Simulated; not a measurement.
# SrNiSn3, a composed functional: a self-consistent calculation at fixed positions

Program: an electronic-structure code (development build), plane waves with its own PAW datasets. The cell is a known structure type with other elements put in, at an estimated volume. It was generated, and needn't be a real material.

## Input

Lengths are in Å, energies in eV and positions fractional. Keys for the starting density, mixing and convergence are left out.

```yaml
crystal:
  lattice:
    - [0.0, 4.780303, 0.0]
    - [4.780303, 0.0, 0.0]
    - [2.390152, 2.390152, -5.603633]
  atoms:
    - { symbol: Sr, position: [0.0, 0.0, 0.0] }
    - { symbol: Ni, position: [0.642, 0.642, 0.716] }
    - { symbol: Sn, position: [0.745, 0.245, 0.51] }
    - { symbol: Sn, position: [0.245, 0.745, 0.51] }
    - { symbol: Sn, position: [0.409, 0.409, 0.182] }
kpoints:
  mp_grid: { grid: [4, 4, 3], shift: [0.0, 0.0, 0.0] }
magnetization:
  spin_polarized: false
scf:
  occupations: { method: fermi_dirac }
  lower_state_search: "off"
hamiltonian:
  pseudopotentials: { kind: paw }
  xc:
    exchange: { pbe: { weight: 1.0, kappa: 1.205, mu: 0.1326 } }
    correlation: lda
basis:
  ecutwfc: 420
```

## Result

- Free energy: -27396.2092 eV per cell, -5479.2418 eV per atom (its zero depends on the PAW datasets)
- Energy extrapolated to zero smearing: -27396.1867 eV per cell
- Valence electrons: 70
- k-points at the start of the run: 17
- Spin: not polarised

Electrons near each atom are the smooth valence density's integral over a sphere (radii in Å: Sr 1.40, Ni 1.38, Sn 1.40). The spheres may overlap, only waves up to 11 Å⁻¹ are summed, and the values aren't ionic charges.

| Atom | Electrons |
|---|---|
| Sr 1 | 8.02 |
| Ni 2 | 17.61 |
| Sn 3 | 12.31 |
| Sn 4 | 12.31 |
| Sn 5 | 12.36 |

Long-wave Fourier components of the smooth valence density, as its integral over the cell times exp(-iG·r), in electrons:

| h k l | d, Å | Re | Im |
|---|---|---|---|
| 0 0 1 | 5.604 | -14.4 | 6.99 |
| 0 1 0 | 4.397 | -12.3 | 6.53 |
| 0 1 1 | 4.397 | -12.3 | -6.53 |
| 1 0 0 | 4.397 | -12.3 | 6.53 |
| 1 0 1 | 4.397 | -12.3 | -6.53 |
| 1 1 1 | 3.380 | 10.6 | 0.00 |
| 1 -1 0 | 3.380 | 10.6 | 0.00 |
| 0 1 -1 | 2.943 | 17.8 | -1.91 |
| 1 0 -1 | 2.943 | 17.8 | -1.91 |
| 0 1 2 | 2.943 | 17.8 | 1.90 |
| 1 0 2 | 2.943 | 17.8 | 1.90 |
| 1 1 0 | 2.894 | 20.6 | -4.92 |
| 1 1 2 | 2.894 | 20.6 | 4.92 |
| 1 -1 1 | 2.894 | 20.6 | 4.92 |

This state isn't known to be the ground state.
